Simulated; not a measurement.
# Nb2S2C, BLYP: a self-consistent calculation at fixed positions

Program: an electronic-structure code (development build), plane waves with its own PAW datasets. The cell is strained, with displaced atoms. It was generated, and needn't be a real material.

## Input

Lengths are in Å, energies in eV and positions fractional. Keys for the starting density, mixing and convergence are left out.

```yaml
crystal:
  lattice:
    - [3.193964, 0.020073, -0.021996]
    - [-1.579598, 2.777821, 0.019897]
    - [-0.05751, 0.026866, 8.362178]
  atoms:
    - { symbol: Nb, position: [0.295677, 0.645934, 0.142213] }
    - { symbol: Nb, position: [0.659702, 0.354542, 0.869478] }
    - { symbol: S, position: [0.321884, 0.641932, 0.669032] }
    - { symbol: S, position: [0.706762, 0.378825, 0.336644] }
    - { symbol: C, position: [0.965833, 0.983044, 0.000409] }
kpoints:
  mp_grid: { grid: [6, 6, 2], shift: [0.5, 0.5, 0.0] }
magnetization:
  spin_polarized: false
scf:
  occupations: { method: fermi_dirac }
  lower_state_search: "off"
hamiltonian:
  pseudopotentials: { kind: paw }
  xc: blyp
basis:
  ecutwfc: 420
```

## Result

- Free energy: -11198.6405 eV per cell, -2239.7281 eV per atom (its zero depends on the PAW datasets)
- Energy extrapolated to zero smearing: -11198.6182 eV per cell
- Valence electrons: 42
- k-points at the start of the run: 36
- Spin: not polarised

Electrons near each atom are the smooth valence density's integral over a sphere (radii in Å: Nb 1.40, S 1.32, C 1.06). The spheres may overlap, only waves up to 11 Å⁻¹ are summed, and the values aren't ionic charges.

| Atom | Electrons |
|---|---|
| Nb 1 | 11.80 |
| Nb 2 | 11.84 |
| S 3 | 5.45 |
| S 4 | 5.51 |
| C 5 | 4.20 |

Long-wave Fourier components of the smooth valence density, as its integral over the cell times exp(-iG·r), in electrons:

| h k l | d, Å | Re | Im |
|---|---|---|---|
| 0 0 1 | 8.361 | 13.7 | -0.48 |
| 0 0 2 | 4.181 | -3.33 | 0.30 |
| 0 1 0 | 2.788 | -8.56 | 0.46 |
| 0 0 3 | 2.787 | -3.50 | 0.89 |
| 1 0 0 | 2.786 | -4.54 | -0.08 |
| 1 -1 0 | 2.756 | -5.55 | -0.53 |
| 1 0 -1 | 2.650 | 4.24 | 1.54 |
| 0 1 1 | 2.650 | 3.15 | 0.26 |
| 0 1 -1 | 2.639 | -5.49 | -0.37 |
| 1 0 1 | 2.636 | -4.95 | -1.15 |
| 1 -1 -1 | 2.630 | -4.90 | -1.82 |
| 1 -1 1 | 2.606 | 3.93 | 0.77 |
| 1 0 -2 | 2.328 | 13.8 | 2.21 |
| 0 1 2 | 2.326 | 13.1 | -0.75 |

This state isn't known to be the ground state.
